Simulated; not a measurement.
# Ca4Si4Mg4, PBE: a self-consistent calculation at fixed positions

Program: an electronic-structure code (development build), plane waves with its own PAW datasets. The cell is strained, with displaced atoms. It was generated, and needn't be a real material.

## Input

Lengths are in Å, energies in eV and positions fractional. Keys for the starting density, mixing and convergence are left out.

```yaml
crystal:
  lattice:
    - [7.577747, 0.041965, -0.073124]
    - [0.024854, 4.587446, -0.003534]
    - [-0.081339, -0.006638, 8.21058]
  atoms:
    - { symbol: Ca, position: [0.005883, 0.258285, 0.699076] }
    - { symbol: Ca, position: [0.498919, 0.772046, 0.194035] }
    - { symbol: Ca, position: [0.545822, 0.252416, 0.846855] }
    - { symbol: Ca, position: [0.95141, 0.766481, 0.326591] }
    - { symbol: Si, position: [0.265629, 0.254762, 0.382123] }
    - { symbol: Si, position: [0.219563, 0.759457, 0.879136] }
    - { symbol: Si, position: [0.742132, 0.266451, 0.127092] }
    - { symbol: Si, position: [0.739026, 0.742489, 0.626017] }
    - { symbol: Mg, position: [0.12252, 0.245915, 0.09003] }
    - { symbol: Mg, position: [0.368247, 0.736924, 0.556386] }
    - { symbol: Mg, position: [0.628165, 0.235153, 0.457465] }
    - { symbol: Mg, position: [0.811796, 0.771582, 0.962166] }
kpoints:
  mp_grid: { grid: [3, 4, 3], shift: [0.0, 0.0, 0.0] }
magnetization:
  spin_polarized: false
scf:
  occupations: { method: fermi_dirac }
  lower_state_search: "off"
hamiltonian:
  pseudopotentials: { kind: paw }
  xc: pbe
basis:
  ecutwfc: 420
```

## Result

- Free energy: -17509.8047 eV per cell, -1459.1504 eV per atom (its zero depends on the PAW datasets)
- Energy extrapolated to zero smearing: -17509.7617 eV per cell
- Valence electrons: 96
- k-points at the start of the run: 19
- Spin: not polarised

Electrons near each atom are the smooth valence density's integral over a sphere (radii in Å: Ca 1.40, Si 1.40, Mg 1.40). The spheres may overlap, only waves up to 11 Å⁻¹ are summed, and the values aren't ionic charges.

| Atom | Electrons |
|---|---|
| Ca 1 | 8.42 |
| Ca 2 | 8.48 |
| Ca 3 | 8.49 |
| Ca 4 | 8.44 |
| Si 5 | 3.18 |
| Si 6 | 3.04 |
| Si 7 | 3.31 |
| Si 8 | 3.21 |
| Mg 9 | 8.91 |
| Mg 10 | 8.92 |
| Mg 11 | 8.98 |
| Mg 12 | 9.00 |

Long-wave Fourier components of the smooth valence density, as the integral over the cell of the density times exp(-iG·r), in electrons:

| h k l | d, Å | Re | Im |
|---|---|---|---|
| 0 0 1 | 8.209 | 0.40 | -2.50 |
| 1 0 0 | 7.576 | -2.68 | 6.74 |
| 1 0 -1 | 5.623 | 7.99 | 3.40 |
| 1 0 1 | 5.514 | 6.50 | 2.60 |
| 0 1 0 | 4.587 | 2.43 | -0.17 |
| 0 0 2 | 4.105 | 6.51 | -1.17 |
| 0 1 -1 | 4.007 | -6.53 | 0.69 |
| 0 1 1 | 4.002 | 8.99 | -3.35 |
| 1 1 0 | 3.943 | -1.64 | -0.92 |
| 1 -1 0 | 3.905 | 1.62 | 4.28 |
| 2 0 0 | 3.788 | 10.5 | -3.38 |
| 1 0 -2 | 3.639 | 5.71 | 5.78 |
| 1 0 2 | 3.580 | -16.3 | -0.34 |
| 1 1 -1 | 3.570 | -14.7 | -6.49 |

This state isn't known to be the ground state.
